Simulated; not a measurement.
# Ag2Be4, PBE: a self-consistent calculation at fixed positions

Program: an electronic-structure code (development build), plane waves with its own PAW datasets. The cell matches entry 1509229 of the Crystallography Open Database, at 1.004 times its volume per atom.

## Input

Lengths are in Å, energies in eV and positions fractional. Keys for the starting density, mixing and convergence are left out.

```yaml
crystal:
  lattice:
    - [0.0, 3.153783, 3.153783]
    - [3.153783, 0.0, 3.153783]
    - [3.153783, 3.153783, 0.0]
  atoms:
    - { symbol: Ag, position: [0.0, 0.0, 0.0] }
    - { symbol: Ag, position: [0.25, 0.25, 0.25] }
    - { symbol: Be, position: [0.625, 0.625, 0.625] }
    - { symbol: Be, position: [0.125, 0.625, 0.625] }
    - { symbol: Be, position: [0.625, 0.625, 0.125] }
    - { symbol: Be, position: [0.625, 0.125, 0.625] }
kpoints:
  mp_grid: { grid: [5, 5, 5], shift: [0.0, 0.0, 0.0] }
magnetization:
  spin_polarized: false
scf:
  occupations: { method: fermi_dirac }
  lower_state_search: "off"
hamiltonian:
  pseudopotentials: { kind: paw }
  xc: pbe
basis:
  ecutwfc: 420
```

## Result

- Free energy: -15551.9497 eV per cell, -2591.9916 eV per atom (its zero depends on the PAW datasets)
- Energy extrapolated to zero smearing: -15551.9242 eV per cell
- Valence electrons: 46
- k-points at the start of the run: 10
- Spin: not polarised

Electrons near each atom are the smooth valence density's integral over a sphere (radii in Å: Ag 1.40, Be 1.31). The spheres may overlap, only waves up to 11 Å⁻¹ are summed, and the values aren't ionic charges.

| Atom | Electrons |
|---|---|
| Ag 1 | 18.39 |
| Ag 2 | 18.39 |
| Be 3 | 2.20 |
| Be 4 | 2.20 |
| Be 5 | 2.20 |
| Be 6 | 2.20 |

Long-wave Fourier components of the smooth valence density, as its integral over the cell times exp(-iG·r), in electrons:

| h k l | d, Å | Re | Im |
|---|---|---|---|
| 0 0 1 | 3.642 | 12.9 | -12.9 |
| 0 1 0 | 3.642 | 12.9 | -12.9 |
| 1 0 0 | 3.642 | 12.9 | -12.9 |
| 1 1 1 | 3.642 | 12.9 | 12.9 |
| 0 1 -1 | 2.230 | 19.1 | 0.00 |
| 1 0 -1 | 2.230 | 19.1 | 0.00 |
| 1 1 2 | 2.230 | 19.1 | 0.00 |
| 1 2 1 | 2.230 | 19.1 | 0.00 |
| 1 -1 0 | 2.230 | 19.1 | 0.00 |
| 2 1 1 | 2.230 | 19.1 | 0.00 |
| 0 1 2 | 1.902 | 7.69 | 7.69 |
| 0 2 1 | 1.902 | 7.69 | 7.69 |
| 1 0 2 | 1.902 | 7.69 | 7.69 |
| 1 2 2 | 1.902 | 7.69 | -7.69 |

This state isn't known to be the ground state.
